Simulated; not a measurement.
# Yb2Mn2Sb2F2, r2SCAN: a self-consistent calculation at fixed positions

Program: an electronic-structure code (development build), plane waves with its own PAW datasets. The cell is a known structure type with other elements put in, at an estimated volume. It was generated, and needn't be a real material.

## Input

Lengths are in Å, energies in eV and positions fractional. Keys for the starting density, mixing and convergence are left out.

```yaml
crystal:
  lattice:
    - [4.029622, 0.0, 0.0]
    - [0.0, 4.029622, 0.0]
    - [0.0, 0.0, 8.951526]
  atoms:
    - { symbol: Yb, position: [0.5, 0.0, 0.16119] }
    - { symbol: Yb, position: [0.0, 0.5, 0.83881] }
    - { symbol: Mn, position: [0.0, 0.0, 0.5] }
    - { symbol: Mn, position: [0.5, 0.5, 0.5] }
    - { symbol: Sb, position: [0.0, 0.5, 0.3411] }
    - { symbol: Sb, position: [0.5, 0.0, 0.6589] }
    - { symbol: F, position: [0.0, 0.0, 0.0] }
    - { symbol: F, position: [0.5, 0.5, 0.0] }
kpoints:
  mp_grid: { grid: [5, 5, 2], shift: [0.5, 0.5, 0.0] }
magnetization:
  spin_polarized: false
scf:
  occupations: { method: fermi_dirac }
  lower_state_search: standard
hamiltonian:
  pseudopotentials: { kind: paw }
  xc: r2scan
basis:
  ecutwfc: 500
```

## Result

- Free energy: -50043.4861 eV per cell, -6255.4358 eV per atom (its zero depends on the PAW datasets)
- Energy extrapolated to zero smearing: -50043.2894 eV per cell
- Valence electrons: 122
- k-points at the start of the run: 12
- Spin: not polarised

Electrons near each atom are the smooth valence density's integral over a sphere (radii in Å: Yb 1.40, Mn 1.40, Sb 1.40, F 0.96). The spheres may overlap, only waves up to 11 Å⁻¹ are summed, and the values aren't ionic charges.

| Atom | Electrons |
|---|---|
| Yb 1 | 21.95 |
| Yb 2 | 21.95 |
| Mn 3 | 14.88 |
| Mn 4 | 14.88 |
| Sb 5 | 13.57 |
| Sb 6 | 13.57 |
| F 7 | 6.74 |
| F 8 | 6.74 |

Long-wave Fourier components of the smooth valence density, as its integral over the cell times exp(-iG·r), in electrons:

| h k l | d, Å | Re | Im |
|---|---|---|---|
| 0 0 1 | 8.951 | -6.22 | 0.00 |
| 0 0 2 | 4.476 | 10.9 | 0.00 |
| 0 1 1 | 3.675 | 0.00 | -13.5 |
| 0 1 -1 | 3.675 | 0.00 | 13.5 |
| 1 0 1 | 3.675 | 0.00 | 13.5 |
| 1 0 -1 | 3.675 | 0.00 | -13.5 |
| 0 1 2 | 2.995 | 0.00 | -45.7 |
| 0 1 -2 | 2.995 | 0.00 | 45.7 |
| 1 0 2 | 2.995 | 0.00 | 45.7 |
| 1 0 -2 | 2.995 | 0.00 | -45.7 |
| 0 0 3 | 2.984 | -24.9 | 0.00 |
| 1 1 0 | 2.849 | -18.1 | 0.00 |
| 1 -1 0 | 2.849 | -18.1 | 0.00 |
| 1 1 1 | 2.715 | -16.7 | 0.00 |

This state isn't known to be the ground state.
